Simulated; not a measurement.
# Al2Mn2Na2, PBE: a self-consistent calculation at fixed positions

Program: an electronic-structure code (development build), plane waves with its own PAW datasets. The cell is a known structure type with other elements put in, at an estimated volume. It was generated, and needn't be a real material.

## Input

Lengths are in Å, energies in eV and positions fractional. Keys for the starting density, mixing and convergence are left out.

```yaml
crystal:
  lattice:
    - [4.008023, 0.0, 0.0]
    - [0.0, 4.008023, 0.0]
    - [0.0, 0.0, 6.743885]
  atoms:
    - { symbol: Al, position: [0.0, 0.5, 0.213] }
    - { symbol: Al, position: [0.5, 0.0, 0.787] }
    - { symbol: Mn, position: [0.0, 0.0, 0.0] }
    - { symbol: Mn, position: [0.5, 0.5, 0.0] }
    - { symbol: Na, position: [0.0, 0.5, 0.64] }
    - { symbol: Na, position: [0.5, 0.0, 0.36] }
kpoints:
  mp_grid: { grid: [5, 5, 3], shift: [0.0, 0.0, 0.0] }
magnetization:
  spin_polarized: false
scf:
  occupations: { method: fermi_dirac }
  lower_state_search: "off"
hamiltonian:
  pseudopotentials: { kind: paw }
  xc: pbe
basis:
  ecutwfc: 420
```

## Result

- Free energy: -11842.1937 eV per cell, -1973.6989 eV per atom (its zero depends on the PAW datasets)
- Energy extrapolated to zero smearing: -11842.0202 eV per cell
- Valence electrons: 54
- k-points at the start of the run: 12
- Spin: not polarised

Electrons near each atom are the smooth valence density's integral over a sphere (radii in Å: Al 1.40, Mn 1.40, Na 1.40). The spheres may overlap, only waves up to 11 Å⁻¹ are summed, and the values aren't ionic charges.

| Atom | Electrons |
|---|---|
| Al 1 | 2.31 |
| Al 2 | 2.31 |
| Mn 3 | 14.52 |
| Mn 4 | 14.52 |
| Na 5 | 8.43 |
| Na 6 | 8.43 |

Long-wave Fourier components of the smooth valence density, as its integral over the cell times exp(-iG·r), in electrons:

| h k l | d, Å | Re | Im |
|---|---|---|---|
| 0 0 1 | 6.744 | 18.2 | 0.00 |
| 0 1 1 | 3.446 | 0.00 | -9.23 |
| 0 1 -1 | 3.446 | 0.00 | 9.23 |
| 1 0 1 | 3.446 | 0.00 | 9.23 |
| 1 0 -1 | 3.446 | 0.00 | -9.23 |
| 0 0 2 | 3.372 | 18.1 | 0.00 |
| 1 1 0 | 2.834 | 6.31 | 0.00 |
| 1 -1 0 | 2.834 | 6.31 | 0.00 |
| 1 1 1 | 2.613 | 26.6 | 0.00 |
| 1 1 -1 | 2.613 | 26.6 | 0.00 |
| 1 -1 1 | 2.613 | 26.6 | 0.00 |
| 1 -1 -1 | 2.613 | 26.6 | 0.00 |
| 0 1 2 | 2.580 | 0.00 | 12.5 |
| 0 1 -2 | 2.580 | 0.00 | -12.5 |

This state isn't known to be the ground state.
